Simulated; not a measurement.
# V4Co4Si4, LDA: a self-consistent calculation at fixed positions

Program: an electronic-structure code (development build), plane waves with its own PAW datasets. The cell is strained, with displaced atoms. It was generated, and needn't be a real material.

## Input

Lengths are in Å, energies in eV and positions fractional. Keys for the starting density, mixing and convergence are left out.

```yaml
crystal:
  lattice:
    - [5.971509, -0.151916, 0.04611]
    - [-0.091768, 3.790977, 0.085963]
    - [0.053099, 0.163876, 7.02726]
  atoms:
    - { symbol: V, position: [0.051371, 0.284411, 0.789611] }
    - { symbol: V, position: [0.469683, 0.709819, 0.335902] }
    - { symbol: V, position: [0.558871, 0.268313, 0.670529] }
    - { symbol: V, position: [0.968991, 0.72084, 0.168655] }
    - { symbol: Co, position: [0.148759, 0.300288, 0.45502] }
    - { symbol: Co, position: [0.326629, 0.730895, 0.929504] }
    - { symbol: Co, position: [0.595046, 0.337881, 0.03388] }
    - { symbol: Co, position: [0.883728, 0.674852, 0.564131] }
    - { symbol: Si, position: [0.27359, 0.212564, 0.08278] }
    - { symbol: Si, position: [0.207937, 0.662863, 0.609715] }
    - { symbol: Si, position: [0.759326, 0.29286, 0.420893] }
    - { symbol: Si, position: [0.742725, 0.755592, 0.880847] }
kpoints:
  mp_grid: { grid: [3, 5, 3], shift: [0.0, 0.0, 0.0] }
magnetization:
  spin_polarized: false
scf:
  occupations: { method: tetrahedron }
  lower_state_search: "off"
hamiltonian:
  pseudopotentials: { kind: paw }
  xc: lda
basis:
  ecutwfc: 420
```

## Result

- Free energy: -34125.5643 eV per cell, -2843.7970 eV per atom (its zero depends on the PAW datasets)
- Valence electrons: 136
- k-points at the start of the run: 23
- Spin: not polarised

Electrons near each atom are the smooth valence density's integral over a sphere (radii in Å: V 1.40, Co 1.39, Si 1.40). The spheres may overlap, only waves up to 11 Å⁻¹ are summed, and the values aren't ionic charges.

| Atom | Electrons |
|---|---|
| V 1 | 12.65 |
| V 2 | 12.11 |
| V 3 | 12.42 |
| V 4 | 12.04 |
| Co 5 | 17.48 |
| Co 6 | 17.25 |
| Co 7 | 17.36 |
| Co 8 | 17.80 |
| Si 9 | 4.29 |
| Si 10 | 5.58 |
| Si 11 | 4.48 |
| Si 12 | 3.97 |

Long-wave Fourier components of the smooth valence density, as the integral over the cell of the density times exp(-iG·r), in electrons:

| h k l | d, Å | Re | Im |
|---|---|---|---|
| 0 0 1 | 7.021 | -3.21 | 7.82 |
| 1 0 0 | 5.965 | 1.31 | -6.55 |
| 1 0 1 | 4.585 | -20.3 | 0.27 |
| 1 0 -1 | 4.508 | -20.2 | -5.48 |
| 0 1 0 | 3.784 | -28.4 | 0.75 |
| 0 0 2 | 3.510 | 21.9 | -0.83 |
| 0 1 1 | 3.398 | 15.3 | 3.87 |
| 1 -1 0 | 3.271 | -1.17 | -7.86 |
| 0 1 -1 | 3.268 | -9.01 | 4.48 |
| 1 1 0 | 3.125 | -0.81 | 2.21 |
| 1 0 2 | 3.048 | 22.2 | -9.97 |
| 1 0 -2 | 3.003 | -29.3 | 4.22 |
| 1 -1 -1 | 3.001 | -15.6 | -0.70 |
| 2 0 0 | 2.983 | 19.1 | -5.61 |

This state isn't known to be the ground state. Spin polarisation was switched off, and a magnetic state may lie much lower.
